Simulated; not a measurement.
# Li3Ge, PBE: a self-consistent calculation at fixed positions

Program: an electronic-structure code (development build), plane waves with its own PAW datasets. The cell is a known structure type with other elements put in, then strained and with its atoms displaced. It was generated, and needn't be a real material.

## Input

Lengths are in Å, energies in eV and positions fractional. Keys for the starting density, mixing and convergence are left out.

```yaml
crystal:
  lattice:
    - [-0.009381, 2.959674, 2.968746]
    - [2.877971, 0.011612, 2.947752]
    - [2.898548, 2.959258, -0.008965]
  atoms:
    - { symbol: Li, position: [0.242977, 0.252474, 0.281297] }
    - { symbol: Li, position: [0.515228, 0.515437, 0.469995] }
    - { symbol: Ge, position: [0.010311, 0.994455, 0.005132] }
    - { symbol: Li, position: [0.743553, 0.751312, 0.737522] }
kpoints:
  mp_grid: { grid: [5, 5, 5], shift: [0.5, 0.0, 0.5] }
magnetization:
  spin_polarized: false
scf:
  occupations: { method: fermi_dirac }
  lower_state_search: "off"
hamiltonian:
  pseudopotentials: { kind: paw }
  xc: pbe
basis:
  ecutwfc: 420
```

## Result

- Free energy: -4910.0992 eV per cell, -1227.5248 eV per atom (its zero depends on the PAW datasets)
- Energy extrapolated to zero smearing: -4910.0744 eV per cell
- Valence electrons: 23
- k-points at the start of the run: 63
- Spin: not polarised

Electrons near each atom are the smooth valence density's integral over a sphere (radii in Å: Li 1.40, Ge 1.40). The spheres may overlap, only waves up to 11 Å⁻¹ are summed, and the values aren't ionic charges.

| Atom | Electrons |
|---|---|
| Li 1 | 3.20 |
| Li 2 | 2.84 |
| Ge 3 | 13.01 |
| Li 4 | 3.19 |

Long-wave Fourier components of the smooth valence density, as its integral over the cell times exp(-iG·r), in electrons:

| h k l | d, Å | Re | Im |
|---|---|---|---|
| 1 0 0 | 3.402 | 8.40 | -0.48 |
| 0 0 1 | 3.402 | 7.86 | -0.68 |
| 1 1 1 | 3.387 | 8.95 | -0.66 |
| 0 1 0 | 3.370 | 8.35 | 0.56 |
| 1 1 0 | 2.963 | 7.65 | -0.76 |
| 1 0 1 | 2.954 | 7.69 | -0.70 |
| 0 1 1 | 2.893 | 7.62 | 0.45 |
| 2 1 1 | 2.096 | 12.0 | -1.07 |
| 0 1 -1 | 2.087 | 11.9 | 0.21 |
| 1 0 -1 | 2.080 | 11.9 | -0.37 |
| 1 1 2 | 2.071 | 11.8 | -0.68 |
| 1 -1 0 | 2.063 | 11.9 | -0.58 |
| 1 2 1 | 2.059 | 11.9 | -0.47 |
| 2 1 0 | 1.788 | 5.21 | -0.23 |

This state isn't known to be the ground state.
